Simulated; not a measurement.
# Gd3Ag3Ge3, PBE: a self-consistent calculation at fixed positions

Program: an electronic-structure code (development build), plane waves with its own PAW datasets. The cell is strained, with displaced atoms. It was generated, and needn't be a real material.

## Input

Lengths are in Å, energies in eV and positions fractional. Keys for the starting density, mixing and convergence are left out.

```yaml
crystal:
  lattice:
    - [6.956355, 0.032542, 0.165577]
    - [-3.449995, 5.939149, -0.073876]
    - [0.097841, 0.006081, 4.155244]
  atoms:
    - { symbol: Gd, position: [0.41875, 0.989196, 0.03325] }
    - { symbol: Gd, position: [0.576103, 0.594209, 0.026087] }
    - { symbol: Gd, position: [0.979495, 0.411662, 0.96503] }
    - { symbol: Ag, position: [0.75228, 0.004797, 0.482023] }
    - { symbol: Ag, position: [0.214896, 0.252951, 0.465481] }
    - { symbol: Ag, position: [0.017101, 0.767444, 0.450898] }
    - { symbol: Ge, position: [0.664704, 0.336637, 0.504014] }
    - { symbol: Ge, position: [0.345124, 0.677724, 0.529663] }
    - { symbol: Ge, position: [0.003102, 0.010089, 0.003217] }
kpoints:
  mp_grid: { grid: [3, 3, 4], shift: [0.0, 0.5, 0.0] }
magnetization:
  spin_polarized: false
scf:
  occupations: { method: gaussian, width: 0.216 }
  lower_state_search: "off"
hamiltonian:
  pseudopotentials: { kind: paw }
  xc: pbe
basis:
  ecutwfc: 420
```

## Result

- Free energy: -63635.8832 eV per cell, -7070.6537 eV per atom (its zero depends on the PAW datasets)
- Energy extrapolated to zero smearing: -63634.8559 eV per cell
- Valence electrons: 153
- k-points at the start of the run: 19
- Spin: not polarised

Electrons near each atom are the smooth valence density's integral over a sphere (radii in Å: Gd 1.40, Ag 1.40, Ge 1.40). The spheres may overlap, only waves up to 11 Å⁻¹ are summed, and the values aren't ionic charges.

| Atom | Electrons |
|---|---|
| Gd 1 | 15.98 |
| Gd 2 | 15.95 |
| Gd 3 | 15.96 |
| Ag 4 | 18.36 |
| Ag 5 | 18.29 |
| Ag 6 | 18.27 |
| Ge 7 | 13.13 |
| Ge 8 | 13.27 |
| Ge 9 | 13.19 |

Long-wave Fourier components of the smooth valence density, as its integral over the cell times exp(-iG·r), in electrons:

| h k l | d, Å | Re | Im |
|---|---|---|---|
| 1 0 0 | 6.027 | 8.07 | 0.29 |
| 1 -1 0 | 5.979 | 4.02 | 5.91 |
| 0 1 0 | 5.955 | 8.51 | 0.65 |
| 0 0 1 | 4.152 | -16.6 | -9.46 |
| 1 0 1 | 3.489 | -4.70 | 1.49 |
| 2 -1 0 | 3.475 | 6.90 | -9.06 |
| 1 -1 1 | 3.475 | -7.06 | -8.10 |
| 1 1 0 | 3.461 | 8.11 | -2.12 |
| 1 -2 0 | 3.434 | 0.15 | 6.31 |
| 0 1 1 | 3.410 | -0.18 | -5.08 |
| 0 1 -1 | 3.402 | -4.55 | 7.19 |
| 1 0 -1 | 3.353 | -2.40 | 1.24 |
| 1 -1 -1 | 3.349 | 3.56 | 4.28 |
| 2 0 0 | 3.014 | 11.5 | -4.52 |

This state isn't known to be the ground state.
